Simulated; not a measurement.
# N8Be8Ca4, r2SCAN: a self-consistent calculation at fixed positions

Program: an electronic-structure code (development build), plane waves with its own PAW datasets. The cell is a crystal's, with a point defect. It was generated, and needn't be a real material. It carries a charge of +1 e.

## Input

Lengths are in Å, energies in eV and positions fractional. Keys for the starting density, mixing and convergence are left out.

```yaml
crystal:
  lattice:
    - [-0.03118, 5.615629, 6.972675]
    - [2.810599, -2.876707, 3.529427]
    - [2.757076, 2.834356, -3.520396]
  atoms:
    - { symbol: "N", position: [0.168808, 0.685435, 0.003537] }
    - { symbol: Be, position: [0.663124, 0.175185, 0.499606] }
    - { symbol: "N", position: [0.411857, 0.228776, 0.064925] }
    - { symbol: "N", position: [0.924975, 0.757304, 0.598383] }
    - { symbol: "N", position: [0.332451, 0.846487, 0.508207] }
    - { symbol: "N", position: [0.833932, 0.363239, 0.012316] }
    - { symbol: "N", position: [0.087877, 0.243622, 0.421283] }
    - { symbol: "N", position: [0.593402, 0.752468, 0.929837] }
    - { symbol: "N", position: [0.436679, 0.949284, 0.837325] }
    - { symbol: Be, position: [0.942649, 0.428654, 0.318046] }
    - { symbol: Be, position: [0.188132, 0.932512, 0.302802] }
    - { symbol: Be, position: [0.688862, 0.417544, 0.810627] }
    - { symbol: Be, position: [0.069732, 0.558674, 0.68799] }
    - { symbol: Be, position: [0.561507, 0.044012, 0.17966] }
    - { symbol: Be, position: [0.297059, 0.565691, 0.18988] }
    - { symbol: Be, position: [0.81364, 0.073043, 0.688156] }
    - { symbol: Ca, position: [0.125405, 0.122842, 0.862421] }
    - { symbol: Ca, position: [0.621168, 0.623128, 0.374602] }
    - { symbol: Ca, position: [0.374158, 0.35188, 0.615226] }
    - { symbol: Ca, position: [0.883239, 0.884918, 0.128227] }
kpoints:
  mp_grid: { grid: [2, 4, 4], shift: [0.0, 0.5, 0.0] }
magnetization:
  spin_polarized: false
scf:
  occupations: { method: fermi_dirac }
  lower_state_search: "off"
hamiltonian:
  pseudopotentials: { kind: paw }
  xc: r2scan
total_charge: 1
basis:
  ecutwfc: 500
```

## Result

- Free energy: -11125.7256 eV per cell, -556.2863 eV per atom (its zero depends on the PAW datasets)
- Energy extrapolated to zero smearing: -11125.6271 eV per cell
- Valence electrons: 95
- k-points at the start of the run: 16
- Spin: not polarised

Electrons near each atom are the smooth valence density's integral over a sphere (radii in Å: N 1.02, Be 1.31, Ca 1.40). The spheres may overlap, only waves up to 11 Å⁻¹ are summed, and the values aren't ionic charges.

| Atom | Electrons |
|---|---|
| N 1 | 5.14 |
| Be 2 | 2.87 |
| N 3 | 5.11 |
| N 4 | 4.98 |
| N 5 | 4.91 |
| N 6 | 5.01 |
| N 7 | 5.08 |
| N 8 | 4.86 |
| N 9 | 4.98 |
| Be 10 | 3.57 |
| Be 11 | 4.08 |
| Be 12 | 3.53 |
| Be 13 | 3.77 |
| Be 14 | 3.80 |
| Be 15 | 3.34 |
| Be 16 | 3.16 |
| Ca 17 | 8.46 |
| Ca 18 | 8.48 |
| Ca 19 | 8.47 |
| Ca 20 | 8.48 |

Long-wave Fourier components of the smooth valence density, as the integral over the cell of the density times exp(-iG·r), in electrons:

| h k l | d, Å | Re | Im |
|---|---|---|---|
| 1 0 0 | 8.752 | -0.54 | -4.70 |
| 0 1 0 | 4.745 | 3.74 | 2.71 |
| 0 0 1 | 4.686 | 4.27 | 2.75 |
| 0 1 -1 | 4.435 | 2.45 | -3.04 |
| 2 0 0 | 4.376 | 3.63 | 3.74 |
| 1 1 0 | 4.366 | -4.43 | -5.29 |
| 1 0 -1 | 4.353 | -4.22 | 4.45 |
| 1 1 -1 | 4.341 | -0.63 | 4.03 |
| 1 -1 0 | 4.000 | 14.9 | -3.15 |
| 1 0 1 | 3.940 | 13.7 | 0.79 |
| 1 -1 1 | 3.658 | -3.67 | -2.65 |
| 2 1 -1 | 3.505 | 12.1 | -0.24 |
| 2 0 -1 | 3.408 | 0.92 | -2.14 |
| 2 1 0 | 3.398 | 6.01 | 3.83 |

This state isn't known to be the ground state.
